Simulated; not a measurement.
# BaCl4, a composed functional: a self-consistent calculation at fixed positions

Program: an electronic-structure code (development build), plane waves with its own PAW datasets. The system is an isolated atom, molecule or cluster in a periodic box.

## Input

Lengths are in Å, energies in eV and positions fractional. Keys for the starting density, mixing and convergence are left out.

```yaml
crystal:
  lattice:
    - [16.26872, 0.0, 0.0]
    - [0.0, 16.26872, 0.0]
    - [0.0, 0.0, 16.26872]
  atoms:
    - { symbol: Ba, position: [0.5, 0.5, 0.5] }
    - { symbol: Cl, position: [0.681864797, 0.5, 0.5] }
    - { symbol: Cl, position: [0.5, 0.681864797, 0.5] }
    - { symbol: Cl, position: [0.318135203, 0.5, 0.5] }
    - { symbol: Cl, position: [0.5, 0.318135203, 0.5] }
kpoints:
  mp_grid: { grid: [1, 1, 1], shift: [0.0, 0.0, 0.0] }
magnetization:
  spin_polarized: false
scf:
  occupations: { method: fermi_dirac }
  lower_state_search: "off"
hamiltonian:
  pseudopotentials: { kind: paw }
  xc: { exchange: slater, correlation: pbe }
basis:
  ecutwfc: 420
```

## Result

- Free energy: -9820.1188 eV per cell, -1964.0238 eV per atom (its zero depends on the PAW datasets)
- Energy extrapolated to zero smearing: -9819.8393 eV per cell
- Valence electrons: 38
- k-points at the start of the run: 1
- Spin: not polarised

Electrons near each atom are the smooth valence density's integral over a sphere (radii in Å: Ba 1.40, Cl 1.28). The spheres may overlap, only waves up to 11 Å⁻¹ are summed, and the values aren't ionic charges.

| Atom | Electrons |
|---|---|
| Ba 1 | 7.33 |
| Cl 2 | 5.99 |
| Cl 3 | 5.99 |
| Cl 4 | 5.99 |
| Cl 5 | 5.99 |

Long-wave Fourier components of the smooth valence density, as its integral over the cell times exp(-iG·r), in electrons:

| h k l | d, Å | Re | Im |
|---|---|---|---|
| 0 0 1 | 16.269 | -37.0 | 0.00 |
| 0 1 0 | 16.269 | -28.7 | 0.00 |
| 1 0 0 | 16.269 | -28.7 | 0.00 |
| 0 1 1 | 11.504 | 27.9 | 0.00 |
| 0 1 -1 | 11.504 | 27.9 | 0.00 |
| 1 0 1 | 11.504 | 27.9 | 0.00 |
| 1 0 -1 | 11.504 | 27.9 | 0.00 |
| 1 1 0 | 11.504 | 19.9 | 0.00 |
| 1 -1 0 | 11.504 | 19.9 | 0.00 |
| 1 1 1 | 9.393 | -19.3 | 0.00 |
| 1 1 -1 | 9.393 | -19.3 | 0.00 |
| 1 -1 1 | 9.393 | -19.3 | 0.00 |
| 1 -1 -1 | 9.393 | -19.3 | 0.00 |
| 0 0 2 | 8.134 | 34.0 | 0.00 |

This state isn't known to be the ground state.
